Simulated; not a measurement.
# Ti6Zn2Bi4, LDA: a self-consistent calculation at fixed positions

Program: an electronic-structure code (development build), plane waves with its own PAW datasets. The cell is a slab in vacuum. It was generated, and needn't be a real material.

## Input

Lengths are in Å, energies in eV and positions fractional. Keys for the starting density, mixing and convergence are left out.

```yaml
crystal:
  lattice:
    - [4.497268, 0.0, 0.0]
    - [0.09313, 7.269977, 0.0]
    - [0.0, 0.0, 23.66592675]
  atoms:
    - { symbol: Ti, position: [0.405002, 0.654201, 0.35916616], spin: 1.0 }
    - { symbol: Ti, position: [0.906581, 0.64978, 0.52630183], spin: -1.0 }
    - { symbol: Ti, position: [0.921089, 0.346817, 0.41119802], spin: 1.0 }
    - { symbol: Ti, position: [0.419136, 0.347276, 0.58870346], spin: -1.0 }
    - { symbol: Ti, position: [0.426752, 0.504034, 0.46961026], spin: 1.0 }
    - { symbol: Ti, position: [0.947303, 0.506857, 0.63901816], spin: -1.0 }
    - { symbol: Zn, position: [0.421439, 0.001923, 0.47216663], spin: 0.0 }
    - { symbol: Zn, position: [0.948381, 0.001558, 0.64083384], spin: 0.0 }
    - { symbol: Bi, position: [0.42357, 0.266545, 0.36104694], spin: 0.0 }
    - { symbol: Bi, position: [0.927586, 0.263063, 0.53250276], spin: 0.0 }
    - { symbol: Bi, position: [0.907763, 0.739776, 0.41421887], spin: 0.0 }
    - { symbol: Bi, position: [0.419961, 0.758883, 0.58731091], spin: 0.0 }
kpoints:
  mp_grid: { grid: [4, 3, 1], shift: [0.0, 0.0, 0.0] }
magnetization:
  spin_polarized: true
scf:
  occupations: { method: fermi_dirac, width: 0.0279 }
hamiltonian:
  pseudopotentials: { kind: paw }
  xc: lda
efield:
  axis: 3
  dipole_correction: true
basis:
  ecutwfc: 420
```

## Result

- Free energy: -69529.7031 eV per cell, -5794.1419 eV per atom (its zero depends on the PAW datasets)
- Energy extrapolated to zero smearing: -69529.6822 eV per cell
- Valence electrons: 156
- k-points at the start of the run: 7
- Spin: collinear
- Total spin moment of the cell: about -1.7 μB

Electrons near each atom are the smooth valence density's integral over a sphere (radii in Å: Ti 1.40, Zn 1.40, Bi 1.40). The spheres may overlap, only waves up to 11 Å⁻¹ are summed, and the values aren't ionic charges. The spin moments are the program's own, from other spheres that don't overlap.

| Atom | Electrons | Spin moment, μB |
|---|---|---|
| Ti 1 | 10.84 | 0.85 |
| Ti 2 | 11.01 | 0.00 |
| Ti 3 | 10.98 | -0.07 |
| Ti 4 | 10.91 | -0.72 |
| Ti 5 | 10.89 | -0.09 |
| Ti 6 | 10.69 | -1.13 |
| Zn 7 | 10.91 | 0.03 |
| Zn 8 | 10.90 | 0.00 |
| Bi 9 | 13.10 | 0.00 |
| Bi 10 | 13.11 | 0.01 |
| Bi 11 | 13.14 | 0.00 |
| Bi 12 | 12.99 | 0.01 |

Long-wave Fourier components of the smooth valence density, as its integral over the cell times exp(-iG·r), in electrons:

| h k l | d, Å | Re | Im |
|---|---|---|---|
| 0 0 1 | 23.666 | -127 | -1.48 |
| 0 0 2 | 11.833 | 60.1 | 1.39 |
| 0 0 3 | 7.889 | 4.99 | 0.16 |
| 0 1 0 | 7.270 | -26.9 | 0.25 |
| 0 1 1 | 6.949 | 19.7 | 5.11 |
| 0 1 -1 | 6.949 | 24.6 | -6.64 |
| 0 1 2 | 6.194 | -8.56 | -5.19 |
| 0 1 -2 | 6.194 | -13.0 | 8.04 |
| 0 0 4 | 5.917 | -35.4 | -1.62 |
| 0 1 3 | 5.346 | -0.23 | 0.64 |
| 0 1 -3 | 5.346 | -2.09 | -1.96 |
| 0 0 5 | 4.733 | 27.1 | 1.71 |
| 0 1 4 | 4.589 | 3.47 | 4.49 |
| 0 1 -4 | 4.589 | 13.1 | -8.09 |

This state isn't known to be the ground state.
